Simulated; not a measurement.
# EuSe2Rb, revPBE with spin-orbit coupling: a self-consistent calculation at fixed positions

Program: an electronic-structure code (development build), plane waves with its own PAW datasets. The cell is a known structure type with other elements put in, then strained and with its atoms displaced. It was generated, and needn't be a real material.

## Input

Lengths are in Å, energies in eV and positions fractional. Keys for the starting density, mixing and convergence are left out.

```yaml
crystal:
  lattice:
    - [2.038289, 3.647638, 0.004312]
    - [-2.078186, 3.670673, -0.062335]
    - [-1.941642, 1.169283, 7.931909]
  atoms:
    - { symbol: Eu, position: [0.504594, 0.95918, 0.485318], spin: 7, spin_axis: [-0.84039, -0.45454, -0.29521] }
    - { symbol: Se, position: [0.215948, 0.534182, 0.674455] }
    - { symbol: Se, position: [0.767571, 0.454452, 0.295866] }
    - { symbol: Rb, position: [0.957037, 0.052791, 0.998513] }
kpoints:
  mp_grid: { grid: [5, 5, 3], shift: [0.0, 0.0, 0.0] }
magnetization:
  noncollinear: true
  spin_orbit: true
scf:
  occupations: { method: fermi_dirac, width: 0.0298 }
hamiltonian:
  pseudopotentials: { kind: paw_fr }
  xc: revpbe
basis:
  ecutwfc: 420
```

## Result

- Free energy: -23008.8329 eV per cell, -5752.2082 eV per atom (its zero depends on the PAW datasets)
- Energy extrapolated to zero smearing: -23008.8284 eV per cell
- Valence electrons: 58
- k-points at the start of the run: 75
- Spin: spinor wavefunctions
- Total spin moment of the cell: about (0.1, -0.8, -5.9) μB

Electrons near each atom are the smooth valence density's integral over a sphere (radii in Å: Eu 1.40, Se 1.40, Rb 1.40). The spheres may overlap, only waves up to 11 Å⁻¹ are summed, and the values aren't ionic charges. The spin moments are the program's own, under a smooth weight round each atom that overlaps its neighbours', so an atom can show some of a neighbour's spin and they needn't add up to the total.

| Atom | Electrons | Spin moment (x, y, z), μB |
|---|---|---|
| Eu 1 | 14.82 | 0.13, -0.80, -5.95 |
| Se 2 | 15.14 | 0.00, 0.02, 0.12 |
| Se 3 | 15.17 | 0.00, 0.01, 0.11 |
| Rb 4 | 7.48 | 0.00, 0.00, 0.01 |

Long-wave Fourier components of the smooth valence density, as its integral over the cell times exp(-iG·r), in electrons:

| h k l | d, Å | Re | Im |
|---|---|---|---|
| 0 0 1 | 7.971 | -18.7 | -2.39 |
| 0 0 2 | 3.986 | -1.06 | -1.16 |
| 1 1 0 | 3.625 | -3.56 | -2.66 |
| 0 1 1 | 3.545 | -2.37 | -4.94 |
| 1 0 0 | 3.542 | -2.18 | 1.88 |
| 0 1 0 | 3.484 | -8.02 | 0.32 |
| 1 1 1 | 3.483 | -7.31 | -0.96 |
| 1 0 -1 | 3.403 | -7.78 | 0.91 |
| 1 1 -1 | 3.142 | 34.5 | 0.92 |
| 1 0 1 | 3.092 | 33.0 | 4.60 |
| 0 1 2 | 3.039 | 31.7 | 7.09 |
| 0 1 -1 | 2.928 | 7.18 | -3.67 |
| 1 1 2 | 2.885 | 8.24 | -0.30 |
| 1 0 -2 | 2.834 | 6.57 | 1.30 |

This state isn't known to be the ground state.
